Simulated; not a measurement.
# Se4Ge2, PBEsol: a self-consistent calculation at fixed positions

Program: an electronic-structure code (development build), plane waves with its own PAW datasets. The cell is a known structure type with other elements put in, at an estimated volume. It was generated, and needn't be a real material.

## Input

Lengths are in Å, energies in eV and positions fractional. Keys for the starting density, mixing and convergence are left out.

```yaml
crystal:
  lattice:
    - [0.0, 5.824402, 0.0]
    - [5.824402, 0.0, 0.0]
    - [2.912201, 2.912201, -4.858806]
  atoms:
    - { symbol: Se, position: [0.375, 0.3637, 0.75] }
    - { symbol: Se, position: [0.6363, 0.125, 0.25] }
    - { symbol: Se, position: [0.875, 0.8863, 0.75] }
    - { symbol: Se, position: [0.1137, 0.625, 0.25] }
    - { symbol: Ge, position: [0.0, 0.0, 0.0] }
    - { symbol: Ge, position: [0.75, 0.25, 0.5] }
kpoints:
  mp_grid: { grid: [4, 4, 4], shift: [0.0, 0.0, 0.0] }
magnetization:
  spin_polarized: false
scf:
  occupations: { method: fermi_dirac }
  lower_state_search: "off"
hamiltonian:
  pseudopotentials: { kind: paw }
  xc: pbesol
basis:
  ecutwfc: 420
```

## Result

- Free energy: -30205.1109 eV per cell, -5034.1851 eV per atom (its zero depends on the PAW datasets)
- Energy extrapolated to zero smearing: -30205.1108 eV per cell
- Valence electrons: 92
- k-points at the start of the run: 13
- Spin: not polarised

Electrons near each atom are the smooth valence density's integral over a sphere (radii in Å: Se 1.40, Ge 1.40). The spheres may overlap, only waves up to 11 Å⁻¹ are summed, and the values aren't ionic charges.

| Atom | Electrons |
|---|---|
| Se 1 | 15.03 |
| Se 2 | 15.03 |
| Se 3 | 15.03 |
| Se 4 | 15.03 |
| Ge 5 | 13.18 |
| Ge 6 | 13.18 |

Long-wave Fourier components of the smooth valence density, as its integral over the cell times exp(-iG·r), in electrons:

| h k l | d, Å | Re | Im |
|---|---|---|---|
| 0 1 0 | 4.996 | 13.1 | -13.1 |
| 0 1 1 | 4.996 | 13.1 | 13.1 |
| 1 0 0 | 4.996 | 13.1 | 13.1 |
| 1 0 1 | 4.996 | 13.1 | -13.1 |
| 1 1 0 | 3.142 | 19.7 | 44.6 |
| 1 1 2 | 3.142 | 19.7 | -44.6 |
| 1 -1 1 | 3.142 | 19.7 | 44.6 |
| 1 -1 -1 | 3.142 | 19.7 | -44.6 |
| 0 2 1 | 2.912 | -23.5 | 0.00 |
| 2 0 1 | 2.912 | -23.5 | 0.00 |
| 0 1 2 | 2.831 | 8.07 | -8.07 |
| 0 1 -1 | 2.831 | 8.07 | 8.07 |
| 1 0 2 | 2.831 | 8.07 | 8.07 |
| 1 0 -1 | 2.831 | 8.07 | -8.07 |

This state isn't known to be the ground state.
